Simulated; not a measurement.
# In4Co4, r2SCAN: a self-consistent calculation at fixed positions

Program: an electronic-structure code (development build), plane waves with its own PAW datasets. The cell is a known structure type with other elements put in, then strained and with its atoms displaced. It was generated, and needn't be a real material.

## Input

Lengths are in Å, energies in eV and positions fractional. Keys for the starting density, mixing and convergence are left out.

```yaml
crystal:
  lattice:
    - [4.101577, -0.001412, 0.00074]
    - [-0.003381, 9.805182, -0.004073]
    - [0.000657, -0.001508, 3.635138]
  atoms:
    - { symbol: In, position: [0.169335, 0.106679, 0.006457] }
    - { symbol: In, position: [0.870307, 0.86816, 0.014149] }
    - { symbol: In, position: [0.600094, 0.387483, 0.530193] }
    - { symbol: In, position: [0.377479, 0.61744, 0.496603] }
    - { symbol: Co, position: [0.972897, 0.352784, 0.020542] }
    - { symbol: Co, position: [0.975786, 0.633152, 0.99879] }
    - { symbol: Co, position: [0.436188, 0.148933, 0.468899] }
    - { symbol: Co, position: [0.508902, 0.846842, 0.531779] }
kpoints:
  mp_grid: { grid: [5, 2, 5], shift: [0.5, 0.0, 0.5] }
magnetization:
  spin_polarized: false
scf:
  occupations: { method: fermi_dirac, width: 0.0543 }
  lower_state_search: "off"
hamiltonian:
  pseudopotentials: { kind: paw }
  xc: r2scan
basis:
  ecutwfc: 500
```

## Result

- Free energy: -42961.7059 eV per cell, -5370.2132 eV per atom (its zero depends on the PAW datasets)
- Energy extrapolated to zero smearing: -42961.6362 eV per cell
- Valence electrons: 120
- k-points at the start of the run: 26
- Spin: not polarised

Electrons near each atom are the smooth valence density's integral over a sphere (radii in Å: In 1.40, Co 1.39). The spheres may overlap, only waves up to 11 Å⁻¹ are summed, and the values aren't ionic charges.

| Atom | Electrons |
|---|---|
| In 1 | 12.07 |
| In 2 | 11.81 |
| In 3 | 11.79 |
| In 4 | 11.82 |
| Co 5 | 16.54 |
| Co 6 | 16.61 |
| Co 7 | 17.07 |
| Co 8 | 16.74 |

Long-wave Fourier components of the smooth valence density, as its integral over the cell times exp(-iG·r), in electrons:

| h k l | d, Å | Re | Im |
|---|---|---|---|
| 0 1 0 | 9.805 | -2.25 | 1.02 |
| 0 2 0 | 4.903 | -11.4 | -0.62 |
| 1 0 0 | 4.102 | -2.58 | -2.60 |
| 1 -1 0 | 3.785 | -8.46 | -7.17 |
| 1 1 0 | 3.783 | -22.1 | -6.41 |
| 0 0 1 | 3.635 | 0.46 | -1.28 |
| 0 1 -1 | 3.409 | -3.45 | 0.72 |
| 0 1 1 | 3.408 | -12.0 | -1.07 |
| 0 3 0 | 3.268 | -3.08 | -0.81 |
| 1 -2 0 | 3.147 | 30.5 | -1.18 |
| 1 2 0 | 3.145 | -26.3 | -1.66 |
| 0 2 -1 | 2.921 | 6.60 | -0.43 |
| 0 2 1 | 2.919 | -1.79 | 0.54 |
| 1 0 1 | 2.721 | 62.9 | 4.43 |

This state isn't known to be the ground state.
